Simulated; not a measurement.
# Li2Yb2Re2Se8, a composed functional: a self-consistent calculation at fixed positions

Program: an electronic-structure code (development build), plane waves with its own PAW datasets. The cell is a known structure type with other elements put in, at an estimated volume. It was generated, and needn't be a real material.

## Input

Lengths are in Å, energies in eV and positions fractional. Keys for the starting density, mixing and convergence are left out.

```yaml
crystal:
  lattice:
    - [-10.450054, 0.0, 0.0]
    - [0.0, -5.153672, 3.212645]
    - [0.0, 5.153672, 3.212645]
  atoms:
    - { symbol: Li, position: [0.5, 0.608, 0.608] }
    - { symbol: Li, position: [0.0, 0.608, 0.608] }
    - { symbol: Yb, position: [0.5, 0.1139, 0.1139] }
    - { symbol: Yb, position: [0.0, 0.1139, 0.1139] }
    - { symbol: Re, position: [0.25, 0.4124, 0.8548] }
    - { symbol: Re, position: [0.75, 0.8548, 0.4124] }
    - { symbol: Se, position: [0.75, 0.9205, 0.7949] }
    - { symbol: Se, position: [0.25, 0.7949, 0.9205] }
    - { symbol: Se, position: [0.25, 0.4136, 0.2176] }
    - { symbol: Se, position: [0.75, 0.2176, 0.4136] }
    - { symbol: Se, position: [0.5797, 0.6631, 0.2139] }
    - { symbol: Se, position: [0.4203, 0.2139, 0.6631] }
    - { symbol: Se, position: [0.9203, 0.6631, 0.2139] }
    - { symbol: Se, position: [0.0797, 0.2139, 0.6631] }
kpoints:
  mp_grid: { grid: [2, 4, 4], shift: [0.0, 0.0, 0.0] }
magnetization:
  spin_polarized: false
scf:
  occupations: { method: fermi_dirac }
  lower_state_search: "off"
hamiltonian:
  pseudopotentials: { kind: paw }
  xc: { exchange: rpw86, correlation: none }
basis:
  ecutwfc: 420
```

## Result

- Free energy: -93209.3651 eV per cell, -6657.8118 eV per atom (its zero depends on the PAW datasets)
- Energy extrapolated to zero smearing: -93209.2164 eV per cell
- Valence electrons: 212
- k-points at the start of the run: 14
- Spin: not polarised

Electrons near each atom are the smooth valence density's integral over a sphere (radii in Å: Li 1.40, Yb 1.40, Re 1.40, Se 1.40). The spheres may overlap, only waves up to 11 Å⁻¹ are summed, and the values aren't ionic charges.

| Atom | Electrons |
|---|---|
| Li 1 | 2.46 |
| Li 2 | 2.46 |
| Yb 3 | 22.00 |
| Yb 4 | 22.00 |
| Re 5 | 14.51 |
| Re 6 | 14.51 |
| Se 7 | 15.37 |
| Se 8 | 15.37 |
| Se 9 | 15.33 |
| Se 10 | 15.33 |
| Se 11 | 15.38 |
| Se 12 | 15.38 |
| Se 13 | 15.38 |
| Se 14 | 15.38 |

Long-wave Fourier components of the smooth valence density, as its integral over the cell times exp(-iG·r), in electrons:

| h k l | d, Å | Re | Im |
|---|---|---|---|
| 0 0 1 | 5.453 | 23.5 | -25.2 |
| 0 1 0 | 5.453 | 23.5 | -25.2 |
| 2 0 0 | 5.225 | -4.01 | 0.00 |
| 0 1 -1 | 5.154 | -0.75 | 0.00 |
| 1 0 1 | 4.834 | 26.2 | -29.7 |
| 1 0 -1 | 4.834 | -26.2 | -29.7 |
| 1 1 0 | 4.834 | -26.2 | 29.7 |
| 1 -1 0 | 4.834 | 26.2 | 29.7 |
| 1 1 -1 | 4.622 | 9.81 | 0.00 |
| 1 -1 1 | 4.622 | -9.81 | 0.00 |
| 2 0 1 | 3.772 | 16.9 | -25.3 |
| 2 0 -1 | 3.772 | 16.9 | 25.3 |
| 2 1 0 | 3.772 | 16.9 | -25.3 |
| 2 -1 0 | 3.772 | 16.9 | 25.3 |

This state isn't known to be the ground state.
